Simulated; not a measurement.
# S4Rb4Nb2, a composed functional: a self-consistent calculation at fixed positions

Program: an electronic-structure code (development build), plane waves with its own PAW datasets. The cell is a known structure type with other elements put in, at an estimated volume. It was generated, and needn't be a real material.

## Input

Lengths are in Å, energies in eV and positions fractional. Keys for the starting density, mixing and convergence are left out.

```yaml
crystal:
  lattice:
    - [0.0, 0.0, 6.393814]
    - [7.230748, 0.0, 0.0]
    - [3.615374, 6.67313, -3.196907]
  atoms:
    - { symbol: S, position: [0.8996, 0.2877, 0.7992] }
    - { symbol: S, position: [0.1004, 0.7123, 0.2008] }
    - { symbol: S, position: [0.6004, 0.0869, 0.2008] }
    - { symbol: S, position: [0.3996, 0.9131, 0.7992] }
    - { symbol: Rb, position: [0.14885, 0.19605, 0.2977] }
    - { symbol: Rb, position: [0.85115, 0.80395, 0.7023] }
    - { symbol: Rb, position: [0.35115, 0.49375, 0.7023] }
    - { symbol: Rb, position: [0.64885, 0.50625, 0.2977] }
    - { symbol: Nb, position: [0.25, 0.0, 0.0] }
    - { symbol: Nb, position: [0.75, 0.0, 0.0] }
kpoints:
  mp_grid: { grid: [3, 3, 3], shift: [0.0, 0.0, 0.0] }
magnetization:
  spin_polarized: false
scf:
  occupations: { method: gaussian, width: 0.1086 }
  lower_state_search: "off"
hamiltonian:
  pseudopotentials: { kind: paw }
  xc: { exchange: { rpw86: 0.64, pbe: 0.36 }, correlation: vwn5 }
basis:
  ecutwfc: 420
```

## Result

- Free energy: -26303.4554 eV per cell, -2630.3455 eV per atom (its zero depends on the PAW datasets)
- Energy extrapolated to zero smearing: -26303.4153 eV per cell
- Valence electrons: 86
- k-points at the start of the run: 8
- Spin: not polarised

Electrons near each atom are the smooth valence density's integral over a sphere (radii in Å: S 1.32, Rb 1.40, Nb 1.40). The spheres may overlap, only waves up to 11 Å⁻¹ are summed, and the values aren't ionic charges.

| Atom | Electrons |
|---|---|
| S 1 | 5.45 |
| S 2 | 5.45 |
| S 3 | 5.45 |
| S 4 | 5.45 |
| Rb 5 | 7.48 |
| Rb 6 | 7.48 |
| Rb 7 | 7.48 |
| Rb 8 | 7.48 |
| Nb 9 | 11.41 |
| Nb 10 | 11.41 |

Long-wave Fourier components of the smooth valence density, as its integral over the cell times exp(-iG·r), in electrons:

| h k l | d, Å | Re | Im |
|---|---|---|---|
| 0 0 1 | 6.673 | 20.1 | 0.00 |
| 0 1 0 | 6.358 | 18.8 | 0.00 |
| 0 1 1 | 6.358 | 18.8 | 0.00 |
| 1 1 1 | 3.891 | -3.67 | 0.00 |
| 1 1 -1 | 3.891 | 3.67 | 0.00 |
| 1 -1 0 | 3.891 | 3.67 | 0.00 |
| 1 -1 -2 | 3.891 | -3.67 | 0.00 |
| 0 1 -1 | 3.789 | 26.3 | 0.00 |
| 0 1 2 | 3.789 | 26.3 | 0.00 |
| 0 2 1 | 3.615 | -1.47 | 0.00 |
| 0 0 2 | 3.337 | -11.0 | 0.00 |
| 2 0 -1 | 3.197 | 15.4 | 0.00 |
| 0 2 0 | 3.179 | 13.8 | 0.00 |
| 0 2 2 | 3.179 | 13.8 | 0.00 |

This state isn't known to be the ground state.
